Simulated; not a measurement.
# ZnO4C4H4, r2SCAN: a self-consistent calculation at fixed positions

Program: an electronic-structure code (development build), plane waves with its own PAW datasets. The cell is strained, with displaced atoms. It was generated, and needn't be a real material.

## Input

Lengths are in Å, energies in eV and positions fractional. Keys for the starting density, mixing and convergence are left out.

```yaml
crystal:
  lattice:
    - [3.754977, 3.086649, 0.089451]
    - [3.640755, -2.941874, -0.017349]
    - [1.87924, -0.067932, -6.151646]
  atoms:
    - { symbol: Zn, position: [0.990119, 0.015871, 0.000224] }
    - { symbol: O, position: [0.805143, 0.205915, 0.748265] }
    - { symbol: O, position: [0.806376, 0.195749, 0.239046] }
    - { symbol: C, position: [0.38983, 0.411623, 0.586837] }
    - { symbol: C, position: [0.590584, 0.602948, 0.412666] }
    - { symbol: H, position: [0.238571, 0.53592, 0.67303] }
    - { symbol: H, position: [0.469985, 0.761477, 0.332344] }
    - { symbol: H, position: [0.300738, 0.314673, 0.506508] }
    - { symbol: H, position: [0.699722, 0.707156, 0.493716] }
    - { symbol: C, position: [0.543605, 0.190632, 0.763335] }
    - { symbol: C, position: [0.800444, 0.457025, 0.24634] }
    - { symbol: O, position: [0.394034, 0.999116, 0.910061] }
    - { symbol: O, position: [0.987917, 0.580449, 0.090916] }
kpoints:
  mp_grid: { grid: [4, 4, 3], shift: [0.5, 0.0, 0.5] }
magnetization:
  spin_polarized: false
scf:
  occupations: { method: fermi_dirac }
  lower_state_search: "off"
hamiltonian:
  pseudopotentials: { kind: paw }
  xc: r2scan
basis:
  ecutwfc: 500
```

## Result

- Free energy: -6669.0382 eV per cell, -513.0029 eV per atom (its zero depends on the PAW datasets)
- Energy extrapolated to zero smearing: -6669.0382 eV per cell
- Valence electrons: 56
- k-points at the start of the run: 24
- Spin: not polarised

Electrons near each atom are the smooth valence density's integral over a sphere (radii in Å: Zn 1.40, O 0.95, C 1.06, H 0.66). The spheres may overlap, only waves up to 11 Å⁻¹ are summed, and the values aren't ionic charges.

| Atom | Electrons |
|---|---|
| Zn 1 | 11.89 |
| O 2 | 5.97 |
| O 3 | 6.07 |
| C 4 | 4.84 |
| C 5 | 4.83 |
| H 6 | 0.99 |
| H 7 | 1.06 |
| H 8 | 1.04 |
| H 9 | 0.91 |
| C 10 | 5.19 |
| C 11 | 5.51 |
| O 12 | 5.88 |
| O 13 | 5.92 |

Long-wave Fourier components of the smooth valence density, as its integral over the cell times exp(-iG·r), in electrons:

| h k l | d, Å | Re | Im |
|---|---|---|---|
| 0 0 1 | 6.167 | 12.3 | -0.05 |
| 1 0 0 | 4.699 | 6.43 | 10.1 |
| 0 1 0 | 4.487 | 5.52 | -10.7 |
| 1 0 1 | 4.067 | 21.6 | -8.30 |
| 0 1 1 | 4.044 | 20.8 | 7.63 |
| 1 1 0 | 3.544 | 11.0 | -1.65 |
| 1 1 1 | 3.537 | -3.92 | -0.95 |
| 1 0 -1 | 3.477 | 8.59 | 6.19 |
| 0 1 -1 | 3.319 | 8.90 | -6.63 |
| 0 0 2 | 3.083 | 2.04 | -0.53 |
| 1 -1 0 | 3.011 | -2.65 | 0.21 |
| 0 1 2 | 2.826 | 3.72 | 18.1 |
| 1 0 2 | 2.793 | 5.32 | -18.7 |
| 1 1 -1 | 2.754 | 6.08 | -1.21 |

This state isn't known to be the ground state.
